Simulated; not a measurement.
# NdZn, r2SCAN: a self-consistent calculation at fixed positions

Program: an electronic-structure code (development build), plane waves with its own PAW datasets. The cell is a known structure type with other elements put in, then strained and with its atoms displaced. It was generated, and needn't be a real material.

## Input

Lengths are in Å, energies in eV and positions fractional. Keys for the starting density, mixing and convergence are left out.

```yaml
crystal:
  lattice:
    - [-0.010719, 2.900118, 3.01931]
    - [3.023615, 0.056841, 2.95175]
    - [3.096645, 2.905588, -0.016189]
  atoms:
    - { symbol: Nd, position: [0.013598, 0.006452, 0.985379] }
    - { symbol: Zn, position: [0.49219, 0.526256, 0.481447] }
kpoints:
  mp_grid: { grid: [5, 5, 5], shift: [0.0, 0.0, 0.5] }
magnetization:
  spin_polarized: false
scf:
  occupations: { method: fermi_dirac }
  lower_state_search: standard
hamiltonian:
  pseudopotentials: { kind: paw }
  xc: r2scan
basis:
  ecutwfc: 500
```

## Result

- Free energy: -10667.8355 eV per cell, -5333.9177 eV per atom (its zero depends on the PAW datasets)
- Energy extrapolated to zero smearing: -10667.6362 eV per cell
- Valence electrons: 26
- k-points at the start of the run: 63
- Spin: not polarised

Electrons near each atom are the smooth valence density's integral over a sphere (radii in Å: Nd 1.40, Zn 1.40). The spheres may overlap, only waves up to 11 Å⁻¹ are summed, and the values aren't ionic charges.

| Atom | Electrons |
|---|---|
| Nd 1 | 11.50 |
| Zn 2 | 11.34 |

Long-wave Fourier components of the smooth valence density, as its integral over the cell times exp(-iG·r), in electrons:

| h k l | d, Å | Re | Im |
|---|---|---|---|
| 0 0 1 | 3.468 | -1.41 | -0.36 |
| 1 0 0 | 3.461 | -1.47 | -1.11 |
| 1 1 1 | 3.449 | -1.47 | -0.28 |
| 0 1 0 | 3.360 | -1.44 | 1.19 |
| 0 1 1 | 3.064 | 15.1 | -0.08 |
| 1 1 0 | 2.992 | 14.7 | -1.78 |
| 1 0 1 | 2.874 | 14.2 | 1.41 |
| 1 0 -1 | 2.171 | 10.6 | -1.15 |
| 1 1 2 | 2.119 | 10.3 | 0.99 |
| 1 2 1 | 2.112 | 10.2 | -1.36 |
| 2 1 1 | 2.091 | 10.2 | -0.11 |
| 1 -1 0 | 2.074 | 9.95 | 1.23 |
| 0 1 -1 | 2.054 | 9.68 | -2.26 |
| 0 1 2 | 1.855 | -3.33 | -0.04 |

This state isn't known to be the ground state.
